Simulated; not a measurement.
# ScSe, a composed functional: a self-consistent calculation at fixed positions

Program: an electronic-structure code (development build), plane waves with its own PAW datasets. The cell is a crystal's, with a point defect. It was generated, and needn't be a real material.

## Input

Lengths are in Å, energies in eV and positions fractional. Keys for the starting density, mixing and convergence are left out.

```yaml
crystal:
  lattice:
    - [0.098639, 2.677641, 2.793379]
    - [2.826301, 0.097147, 2.794872]
    - [2.81251, 2.665341, 0.110938]
  atoms:
    - { symbol: Sc, position: [0.50742, 0.48007, 0.502692] }
    - { symbol: Se, position: [0.961754, 0.998054, 0.026906] }
kpoints:
  mp_grid: { grid: [6, 6, 6], shift: [0.0, 0.5, 0.0] }
magnetization:
  spin_polarized: false
scf:
  occupations: { method: fermi_dirac }
  lower_state_search: "off"
hamiltonian:
  pseudopotentials: { kind: paw }
  xc:
    exchange: { pbe: { weight: 1.0, kappa: 1.03, mu: 0.2737 } }
    correlation: { pbe: { weight: 1.0, beta: 0.0338 } }
basis:
  ecutwfc: 420
```

## Result

- Free energy: -7673.7731 eV per cell, -3836.8865 eV per atom (its zero depends on the PAW datasets)
- Energy extrapolated to zero smearing: -7673.7529 eV per cell
- Valence electrons: 27
- k-points at the start of the run: 108
- Spin: not polarised

Electrons near each atom are the smooth valence density's integral over a sphere (radii in Å: Sc 1.40, Se 1.40). The spheres may overlap, only waves up to 11 Å⁻¹ are summed, and the values aren't ionic charges.

| Atom | Electrons |
|---|---|
| Sc 1 | 9.68 |
| Se 2 | 15.35 |

Long-wave Fourier components of the smooth valence density, as the integral over the cell of the density times exp(-iG·r), in electrons:

| h k l | d, Å | Re | Im |
|---|---|---|---|
| 1 1 1 | 3.245 | 4.71 | 0.55 |
| 1 0 0 | 3.095 | 4.33 | 3.00 |
| 0 1 0 | 3.090 | 4.71 | -0.69 |
| 0 0 1 | 3.074 | 4.48 | -1.78 |
| 0 1 1 | 2.767 | 16.1 | -0.96 |
| 1 1 0 | 2.735 | 15.8 | 3.02 |
| 1 0 1 | 2.620 | 15.5 | 0.35 |
| 1 2 1 | 1.985 | 11.7 | 1.50 |
| 1 1 2 | 1.932 | 11.4 | -0.47 |
| 2 1 1 | 1.931 | 11.0 | 2.45 |
| 1 0 -1 | 1.908 | 10.7 | 2.84 |
| 1 -1 0 | 1.875 | 10.8 | 1.01 |
| 0 1 -1 | 1.856 | 10.7 | 1.81 |
| 1 2 2 | 1.698 | 3.33 | -0.98 |

This state isn't known to be the ground state.
